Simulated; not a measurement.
# Cd4Pb2P4, revPBE: a self-consistent calculation at fixed positions

Program: an electronic-structure code (development build), plane waves with its own PAW datasets. The cell is a known structure type with other elements put in, then strained and with its atoms displaced. It was generated, and needn't be a real material.

## Input

Lengths are in Å, energies in eV and positions fractional. Keys for the starting density, mixing and convergence are left out.

```yaml
crystal:
  lattice:
    - [3.384621, -8.2e-05, -6.6e-05]
    - [1.692455, -5.946357, -4.4e-05]
    - [0.00023, -2.1e-05, -11.732219]
  atoms:
    - { symbol: Cd, position: [0.250439, 0.544656, 0.743777] }
    - { symbol: Cd, position: [0.773395, 0.458632, 0.252652] }
    - { symbol: Cd, position: [0.01466, 0.996948, 0.0009] }
    - { symbol: Cd, position: [0.96599, 0.011597, 0.504749] }
    - { symbol: Pb, position: [0.458902, 0.052111, 0.749376] }
    - { symbol: Pb, position: [0.514484, 0.967951, 0.238083] }
    - { symbol: P, position: [0.231235, 0.613741, 0.952987] }
    - { symbol: P, position: [0.787353, 0.416418, 0.452445] }
    - { symbol: P, position: [0.826415, 0.388536, 0.042066] }
    - { symbol: P, position: [0.205826, 0.594032, 0.540876] }
kpoints:
  mp_grid: { grid: [6, 3, 2], shift: [0.0, 0.5, 0.5] }
magnetization:
  spin_polarized: false
scf:
  occupations: { method: fermi_dirac, width: 0.015 }
  lower_state_search: "off"
hamiltonian:
  pseudopotentials: { kind: paw }
  xc: revpbe
basis:
  ecutwfc: 420
```

## Result

- Free energy: -59906.0474 eV per cell, -5990.6047 eV per atom (its zero depends on the PAW datasets)
- Energy extrapolated to zero smearing: -59906.0447 eV per cell
- Valence electrons: 128
- k-points at the start of the run: 18
- Spin: not polarised

Electrons near each atom are the smooth valence density's integral over a sphere (radii in Å: Cd 1.40, Pb 1.40, P 1.39). The spheres may overlap, only waves up to 11 Å⁻¹ are summed, and the values aren't ionic charges.

| Atom | Electrons |
|---|---|
| Cd 1 | 18.85 |
| Cd 2 | 18.86 |
| Cd 3 | 18.92 |
| Cd 4 | 18.77 |
| Pb 5 | 11.99 |
| Pb 6 | 11.99 |
| P 7 | 4.59 |
| P 8 | 4.79 |
| P 9 | 4.56 |
| P 10 | 4.75 |

Long-wave Fourier components of the smooth valence density, as its integral over the cell times exp(-iG·r), in electrons:

| h k l | d, Å | Re | Im |
|---|---|---|---|
| 0 0 1 | 11.732 | -0.12 | 0.45 |
| 0 1 0 | 5.946 | 11.4 | -1.76 |
| 0 0 2 | 5.866 | -10.2 | -3.41 |
| 0 1 1 | 5.304 | -3.37 | 1.74 |
| 0 1 -1 | 5.304 | 8.02 | 1.19 |
| 0 1 2 | 4.176 | 36.2 | -2.07 |
| 0 1 -2 | 4.176 | 35.6 | 2.53 |
| 0 0 3 | 3.911 | 0.65 | 0.92 |
| 0 1 3 | 3.267 | -3.83 | 1.99 |
| 0 1 -3 | 3.267 | -3.43 | -0.13 |
| 1 1 0 | 3.255 | 20.5 | -0.17 |
| 1 0 0 | 3.255 | 16.4 | 0.02 |
| 1 1 1 | 3.137 | -30.8 | -0.82 |
| 1 1 -1 | 3.137 | 30.1 | -6.38 |

This state isn't known to be the ground state.
